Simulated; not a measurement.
# Al, PBE: a self-consistent calculation at fixed positions

Program: an electronic-structure code (development build), plane waves with its own PAW datasets. The cell matches entry 4313202 of the Crystallography Open Database, at 1.037 times its volume per atom.

## Input

Lengths are in Å, energies in eV and positions fractional. Keys for the starting density, mixing and convergence are left out.

```yaml
crystal:
  lattice:
    - [0.0, 2.04198057, 2.04198057]
    - [2.04198057, 0.0, 2.04198057]
    - [2.04198057, 2.04198057, 0.0]
  atoms:
    - { symbol: Al, position: [0.0, 0.0, 0.0] }
kpoints:
  mp_grid: { grid: [7, 7, 7], shift: [0.0, 0.0, 0.0] }
magnetization:
  spin_polarized: false
scf:
  occupations: { method: fermi_dirac, width: 0.0224 }
hamiltonian:
  pseudopotentials: { kind: paw }
  xc: pbe
basis:
  ecutwfc: 420
```

## Result

- Free energy: -537.5424 eV per cell, -537.5424 eV per atom (its zero depends on the PAW datasets)
- Energy extrapolated to zero smearing: -537.5413 eV per cell
- Valence electrons: 3
- k-points at the start of the run: 20
- Spin: not polarised

Electrons near each atom are the smooth valence density's integral over a sphere (radii in Å: Al 1.40). The spheres may overlap, only waves up to 11 Å⁻¹ are summed, and the values aren't ionic charges.

| Atom | Electrons |
|---|---|
| Al 1 | 2.08 |

Long-wave Fourier components of the smooth valence density, as its integral over the cell times exp(-iG·r), in electrons:

| h k l | d, Å | Re | Im |
|---|---|---|---|
| 0 1 1 | 2.042 | -0.14 | 0.00 |
| 1 0 1 | 2.042 | -0.14 | 0.00 |
| 1 1 0 | 2.042 | -0.14 | 0.00 |
| 0 1 -1 | 1.444 | -0.08 | 0.00 |
| 1 0 -1 | 1.444 | -0.08 | 0.00 |
| 1 1 2 | 1.444 | -0.08 | 0.00 |
| 1 2 1 | 1.444 | -0.08 | 0.00 |
| 1 -1 0 | 1.444 | -0.08 | 0.00 |
| 2 1 1 | 1.444 | -0.08 | 0.00 |
| 0 1 2 | 1.231 | -0.04 | 0.00 |
| 0 2 1 | 1.231 | -0.04 | 0.00 |
| 1 0 2 | 1.231 | -0.04 | 0.00 |
| 1 1 -1 | 1.231 | -0.04 | 0.00 |
| 1 2 0 | 1.231 | -0.04 | 0.00 |

This state isn't known to be the ground state.
